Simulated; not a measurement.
# Gd2Mg4, PBE: a self-consistent calculation at fixed positions

Program: an electronic-structure code (development build), plane waves with its own PAW datasets. The cell is strained, with displaced atoms. It was generated, and needn't be a real material.

## Input

Lengths are in Å, energies in eV and positions fractional. Keys for the starting density, mixing and convergence are left out.

```yaml
crystal:
  lattice:
    - [-0.247381, 3.958284, 4.193269]
    - [4.093176, -0.311883, 4.257771]
    - [4.016484, 3.946093, -0.23519]
  atoms:
    - { symbol: Gd, position: [0.982051, 0.031462, 0.006013] }
    - { symbol: Gd, position: [0.219748, 0.256834, 0.266687] }
    - { symbol: Mg, position: [0.598038, 0.606914, 0.633348] }
    - { symbol: Mg, position: [0.114463, 0.642176, 0.630761] }
    - { symbol: Mg, position: [0.59762, 0.627253, 0.125459] }
    - { symbol: Mg, position: [0.62803, 0.128231, 0.62596] }
kpoints:
  mp_grid: { grid: [4, 4, 4], shift: [0.5, 0.0, 0.0] }
magnetization:
  spin_polarized: false
scf:
  occupations: { method: fermi_dirac }
  lower_state_search: "off"
hamiltonian:
  pseudopotentials: { kind: paw }
  xc: pbe
basis:
  ecutwfc: 420
```

## Result

- Free energy: -26345.9712 eV per cell, -4390.9952 eV per atom (its zero depends on the PAW datasets)
- Energy extrapolated to zero smearing: -26345.0999 eV per cell
- Valence electrons: 76
- k-points at the start of the run: 32
- Spin: not polarised

Electrons near each atom are the smooth valence density's integral over a sphere (radii in Å: Gd 1.40, Mg 1.40). The spheres may overlap, only waves up to 11 Å⁻¹ are summed, and the values aren't ionic charges.

| Atom | Electrons |
|---|---|
| Gd 1 | 15.84 |
| Gd 2 | 15.83 |
| Mg 3 | 9.04 |
| Mg 4 | 9.02 |
| Mg 5 | 9.01 |
| Mg 6 | 9.02 |

Long-wave Fourier components of the smooth valence density, as its integral over the cell times exp(-iG·r), in electrons:

| h k l | d, Å | Re | Im |
|---|---|---|---|
| 0 1 0 | 5.033 | 1.34 | -5.23 |
| 1 0 0 | 4.929 | 3.44 | -2.03 |
| 0 0 1 | 4.895 | 1.23 | -2.08 |
| 1 1 1 | 4.549 | 0.02 | 1.36 |
| 1 1 0 | 4.332 | 4.39 | -2.73 |
| 0 1 1 | 4.166 | -0.55 | -1.06 |
| 1 0 1 | 4.091 | -0.86 | -0.21 |
| 0 1 -1 | 3.089 | 21.2 | -0.19 |
| 1 0 -1 | 3.071 | 20.8 | 4.21 |
| 1 -1 0 | 3.043 | 20.4 | 6.17 |
| 1 2 1 | 2.938 | 20.3 | -5.47 |
| 2 1 1 | 2.871 | 20.1 | 1.39 |
| 1 1 2 | 2.808 | 19.8 | -5.60 |
| 1 1 -1 | 2.656 | 20.5 | -20.2 |

This state isn't known to be the ground state.
